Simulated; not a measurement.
# Tl4Y4Si4, a composed functional: a self-consistent calculation at fixed positions

Program: an electronic-structure code (development build), plane waves with its own PAW datasets. The cell is a known structure type with other elements put in, then strained and with its atoms displaced. It was generated, and needn't be a real material.

## Input

Lengths are in Å, energies in eV and positions fractional. Keys for the starting density, mixing and convergence are left out.

```yaml
crystal:
  lattice:
    - [7.618069, 0.135944, 0.052218]
    - [0.084236, 4.701658, -0.007975]
    - [0.057478, -0.014166, 8.129382]
  atoms:
    - { symbol: Tl, position: [0.167825, 0.244239, 0.563722] }
    - { symbol: Tl, position: [0.335965, 0.750367, 0.060851] }
    - { symbol: Tl, position: [0.660447, 0.250354, 0.934584] }
    - { symbol: Tl, position: [0.840613, 0.753952, 0.440539] }
    - { symbol: "Y", position: [0.510326, 0.251534, 0.308171] }
    - { symbol: "Y", position: [0.991149, 0.747564, 0.807241] }
    - { symbol: "Y", position: [0.004042, 0.242664, 0.193833] }
    - { symbol: "Y", position: [0.49681, 0.75046, 0.691603] }
    - { symbol: Si, position: [0.789026, 0.255501, 0.599612] }
    - { symbol: Si, position: [0.707793, 0.751736, 0.107719] }
    - { symbol: Si, position: [0.274585, 0.253514, 0.901172] }
    - { symbol: Si, position: [0.220424, 0.752758, 0.392962] }
kpoints:
  mp_grid: { grid: [3, 4, 3], shift: [0.5, 0.5, 0.5] }
magnetization:
  spin_polarized: false
scf:
  occupations: { method: fermi_dirac, width: 0.0116 }
  lower_state_search: "off"
hamiltonian:
  pseudopotentials: { kind: paw }
  xc: { exchange: r2scan, correlation: pbesol }
basis:
  ecutwfc: 500
```

## Result

- Free energy: -63924.4301 eV per cell, -5327.0358 eV per atom (its zero depends on the PAW datasets)
- Energy extrapolated to zero smearing: -63924.4277 eV per cell
- Valence electrons: 112
- k-points at the start of the run: 18
- Spin: not polarised

Electrons near each atom are the smooth valence density's integral over a sphere (radii in Å: Tl 1.40, Y 1.40, Si 1.40). The spheres may overlap, only waves up to 11 Å⁻¹ are summed, and the values aren't ionic charges.

| Atom | Electrons |
|---|---|
| Tl 1 | 11.45 |
| Tl 2 | 11.46 |
| Tl 3 | 11.44 |
| Tl 4 | 11.47 |
| Y 5 | 8.76 |
| Y 6 | 8.75 |
| Y 7 | 8.75 |
| Y 8 | 8.75 |
| Si 9 | 3.22 |
| Si 10 | 3.20 |
| Si 11 | 3.21 |
| Si 12 | 3.20 |

Long-wave Fourier components of the smooth valence density, as its integral over the cell times exp(-iG·r), in electrons:

| h k l | d, Å | Re | Im |
|---|---|---|---|
| 0 0 1 | 8.129 | -0.27 | 0.30 |
| 1 0 0 | 7.614 | -0.14 | 0.15 |
| 1 0 1 | 5.596 | -10.4 | -0.30 |
| 1 0 -1 | 5.519 | -10.1 | -0.26 |
| 0 1 0 | 4.699 | 0.70 | 0.01 |
| 0 1 -1 | 4.075 | 6.78 | 0.45 |
| 1 1 0 | 4.064 | 0.48 | 0.04 |
| 0 0 2 | 4.064 | 6.92 | 0.08 |
| 0 1 1 | 4.062 | -7.57 | -0.37 |
| 1 -1 0 | 3.937 | 0.58 | -0.42 |
| 2 0 0 | 3.807 | 3.55 | -0.12 |
| 1 1 1 | 3.642 | 20.3 | -1.14 |
| 1 1 -1 | 3.629 | 20.3 | 0.88 |
| 1 0 2 | 3.607 | -14.3 | -0.69 |

This state isn't known to be the ground state.
